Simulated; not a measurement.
# Rb2Br6Mn2, a composed functional: a self-consistent calculation at fixed positions

Program: an electronic-structure code (development build), plane waves with its own PAW datasets. The cell is strained, with displaced atoms. It was generated, and needn't be a real material.

## Input

Lengths are in Å, energies in eV and positions fractional. Keys for the starting density, mixing and convergence are left out.

```yaml
crystal:
  lattice:
    - [4.008915, 6.652923, 0.15405]
    - [-3.614885, 6.425429, 0.074856]
    - [0.06944, 0.115883, 6.397113]
  atoms:
    - { symbol: Rb, position: [0.294312, 0.376095, 0.747886] }
    - { symbol: Rb, position: [0.625339, 0.664648, 0.266024] }
    - { symbol: Br, position: [0.143577, 0.185787, 0.200089] }
    - { symbol: Br, position: [0.825506, 0.342359, 0.757202] }
    - { symbol: Br, position: [0.680604, 0.132507, 0.250258] }
    - { symbol: Br, position: [0.847248, 0.81987, 0.785307] }
    - { symbol: Br, position: [0.191701, 0.644186, 0.250092] }
    - { symbol: Br, position: [0.326245, 0.853485, 0.743438] }
    - { symbol: Mn, position: [0.997559, 0.990226, 0.003983] }
    - { symbol: Mn, position: [0.99113, 0.015058, 0.522717] }
kpoints:
  mp_grid: { grid: [3, 3, 3], shift: [0.0, 0.5, 0.5] }
magnetization:
  spin_polarized: false
scf:
  occupations: { method: fermi_dirac }
  lower_state_search: "off"
hamiltonian:
  pseudopotentials: { kind: paw }
  xc: { exchange: { rpw86: 0.2, pbe: 0.8 }, correlation: vwn5 }
basis:
  ecutwfc: 420
```

## Result

- Free energy: -31485.1677 eV per cell, -3148.5168 eV per atom (its zero depends on the PAW datasets)
- Energy extrapolated to zero smearing: -31484.9945 eV per cell
- Valence electrons: 90
- k-points at the start of the run: 14
- Spin: not polarised

Electrons near each atom are the smooth valence density's integral over a sphere (radii in Å: Rb 1.40, Br 1.40, Mn 1.40). The spheres may overlap, only waves up to 11 Å⁻¹ are summed, and the values aren't ionic charges.

| Atom | Electrons |
|---|---|
| Rb 1 | 7.44 |
| Rb 2 | 7.43 |
| Br 3 | 6.08 |
| Br 4 | 6.09 |
| Br 5 | 6.08 |
| Br 6 | 6.10 |
| Br 7 | 6.08 |
| Br 8 | 6.09 |
| Mn 9 | 14.08 |
| Mn 10 | 13.93 |

Long-wave Fourier components of the smooth valence density, as its integral over the cell times exp(-iG·r), in electrons:

| h k l | d, Å | Re | Im |
|---|---|---|---|
| 1 0 0 | 6.753 | 26.8 | -0.88 |
| 1 1 0 | 6.527 | 26.9 | -0.16 |
| 0 1 0 | 6.412 | 23.6 | 0.65 |
| 0 0 1 | 6.393 | 2.41 | 1.72 |
| 1 0 1 | 4.727 | 4.87 | 3.49 |
| 1 1 1 | 4.649 | -3.07 | 1.57 |
| 1 0 -1 | 4.563 | -0.13 | -5.03 |
| 0 1 1 | 4.529 | 2.95 | 1.15 |
| 0 1 -1 | 4.526 | -0.31 | 0.26 |
| 1 1 -1 | 4.490 | 1.17 | 1.55 |
| 2 1 0 | 3.878 | 25.0 | 4.38 |
| 1 -1 0 | 3.806 | 24.9 | 6.85 |
| 1 2 0 | 3.685 | 24.5 | 0.32 |
| 2 1 1 | 3.378 | -2.49 | 2.27 |

This state isn't known to be the ground state.
